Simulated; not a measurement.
# Fe2Li2Ga2, HSE06: a self-consistent calculation at fixed positions

Program: an electronic-structure code (development build), plane waves with its own PAW datasets. The cell is a known structure type with other elements put in, at an estimated volume. It was generated, and needn't be a real material.

## Input

Lengths are in Å, energies in eV and positions fractional. Keys for the starting density, mixing and convergence are left out.

```yaml
crystal:
  lattice:
    - [3.66028, 0.0, 0.0]
    - [0.0, 3.66028, 0.0]
    - [0.0, 0.0, 6.154427]
  atoms:
    - { symbol: Fe, position: [0.0, 0.0, 0.0] }
    - { symbol: Fe, position: [0.5, 0.5, 0.0] }
    - { symbol: Li, position: [0.5, 0.0, 0.76] }
    - { symbol: Li, position: [0.0, 0.5, 0.24] }
    - { symbol: Ga, position: [0.5, 0.0, 0.24] }
    - { symbol: Ga, position: [0.0, 0.5, 0.76] }
kpoints:
  mp_grid: { grid: [3, 3, 2], shift: [0, 0, 0] }
magnetization:
  spin_polarized: false
scf:
  occupations: { method: fermi_dirac, width: 0.026 }
hamiltonian:
  pseudopotentials: { kind: paw }
  xc: hse06
basis:
  ecutwfc: 420
```

## Result

The hybrid ran on the mesh above. Its free energy and density were then corrected to a 5×5×3 mesh, by adding the change that a PBE run showed between the two meshes.

- Free energy: -16929.4545 eV per cell, -2821.5757 eV per atom (its zero depends on the PAW datasets)
- Valence electrons: 64
- k-points at the start of the run: 6
- Spin: not polarised

Electrons near each atom are the smooth valence density's integral over a sphere (radii in Å: Fe 1.40, Li 1.40, Ga 1.40). The spheres may overlap, only waves up to 11 Å⁻¹ are summed, and the values aren't ionic charges.

| Atom | Electrons |
|---|---|
| Fe 1 | 16.23 |
| Fe 2 | 16.23 |
| Li 3 | 3.49 |
| Li 4 | 3.49 |
| Ga 5 | 12.35 |
| Ga 6 | 12.35 |

Long-wave Fourier components of the smooth valence density, as its integral over the cell times exp(-iG·r), in electrons:

| h k l | d, Å | Re | Im |
|---|---|---|---|
| 0 0 1 | 6.154 | 31.3 | 0.00 |
| 0 1 1 | 3.146 | 0.00 | -14.7 |
| 0 1 -1 | 3.146 | 0.00 | 14.7 |
| 1 0 1 | 3.146 | 0.00 | 14.7 |
| 1 0 -1 | 3.146 | 0.00 | -14.7 |
| 0 0 2 | 3.077 | 1.16 | 0.00 |
| 1 1 0 | 2.588 | 0.89 | 0.00 |
| 1 -1 0 | 2.588 | 0.89 | 0.00 |
| 1 1 1 | 2.386 | 18.2 | 0.00 |
| 1 1 -1 | 2.386 | 18.2 | 0.00 |
| 1 -1 1 | 2.386 | 18.2 | 0.00 |
| 1 -1 -1 | 2.386 | 18.2 | 0.00 |
| 0 1 2 | 2.355 | 0.00 | -1.60 |
| 0 1 -2 | 2.355 | 0.00 | 1.60 |

This state isn't known to be the ground state.
